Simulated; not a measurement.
# Na4Ag2As2, PBE with spin-orbit coupling: a self-consistent calculation at fixed positions

Program: an electronic-structure code (development build), plane waves with its own PAW datasets. The cell matches entry 7209310 of the Crystallography Open Database, at 1.037 times its volume per atom.

## Input

Lengths are in Å, energies in eV and positions fractional. Keys for the starting density, mixing and convergence are left out.

```yaml
crystal:
  lattice:
    - [4.448353, 3.724673, 0.0]
    - [4.448353, -3.724673, 0.0]
    - [0.0, 0.0, -5.657859]
  atoms:
    - { symbol: Na, position: [0.683, 0.963, 0.722] }
    - { symbol: Na, position: [0.317, 0.037, 0.222] }
    - { symbol: Na, position: [0.963, 0.683, 0.278] }
    - { symbol: Na, position: [0.037, 0.317, 0.778] }
    - { symbol: Ag, position: [0.5052, 0.5052, 0.0] }
    - { symbol: Ag, position: [0.4948, 0.4948, 0.5] }
    - { symbol: As, position: [0.2158, 0.7842, 0.75] }
    - { symbol: As, position: [0.7842, 0.2158, 0.25] }
kpoints:
  mp_grid: { grid: [3, 3, 3], shift: [0.5, 0.5, 0.0] }
magnetization:
  noncollinear: true
  spin_orbit: true
scf:
  occupations: { method: fermi_dirac }
hamiltonian:
  pseudopotentials: { kind: paw_fr }
  xc: pbe
basis:
  ecutwfc: 420
```

## Result

- Free energy: -30847.1144 eV per cell, -3855.8893 eV per atom (its zero depends on the PAW datasets)
- Energy extrapolated to zero smearing: -30847.1123 eV per cell
- Valence electrons: 104
- k-points at the start of the run: 8
- Spin: spinor wavefunctions, with every site's spin moment under 0.01 μB

Electrons near each atom are the smooth valence density's integral over a sphere (radii in Å: Na 1.40, Ag 1.40, As 1.40). The spheres may overlap, only waves up to 11 Å⁻¹ are summed, and the values aren't ionic charges.

| Atom | Electrons |
|---|---|
| Na 1 | 8.25 |
| Na 2 | 8.25 |
| Na 3 | 8.25 |
| Na 4 | 8.25 |
| Ag 5 | 18.14 |
| Ag 6 | 18.14 |
| As 7 | 14.06 |
| As 8 | 14.06 |

Long-wave Fourier components of the smooth valence density, as the integral over the cell of the density times exp(-iG·r), in electrons:

| h k l | d, Å | Re | Im |
|---|---|---|---|
| 0 1 0 | 5.712 | -18.8 | 0.00 |
| 1 0 0 | 5.712 | -18.8 | 0.00 |
| 1 1 0 | 4.448 | 37.5 | 0.00 |
| 1 0 1 | 4.020 | 13.4 | -1.96 |
| 1 0 -1 | 4.020 | -13.4 | -1.96 |
| 0 1 1 | 4.020 | -13.4 | -1.96 |
| 0 1 -1 | 4.020 | 13.4 | -1.96 |
| 1 -1 0 | 3.725 | 2.47 | 0.00 |
| 1 1 1 | 3.497 | 0.00 | -5.72 |
| 1 1 -1 | 3.497 | 0.00 | -5.72 |
| 1 -1 1 | 3.111 | -17.4 | 0.00 |
| 1 -1 -1 | 3.111 | 17.4 | 0.00 |
| 0 2 0 | 2.856 | 9.65 | 0.00 |
| 2 0 0 | 2.856 | 9.65 | 0.00 |

This state isn't known to be the ground state.
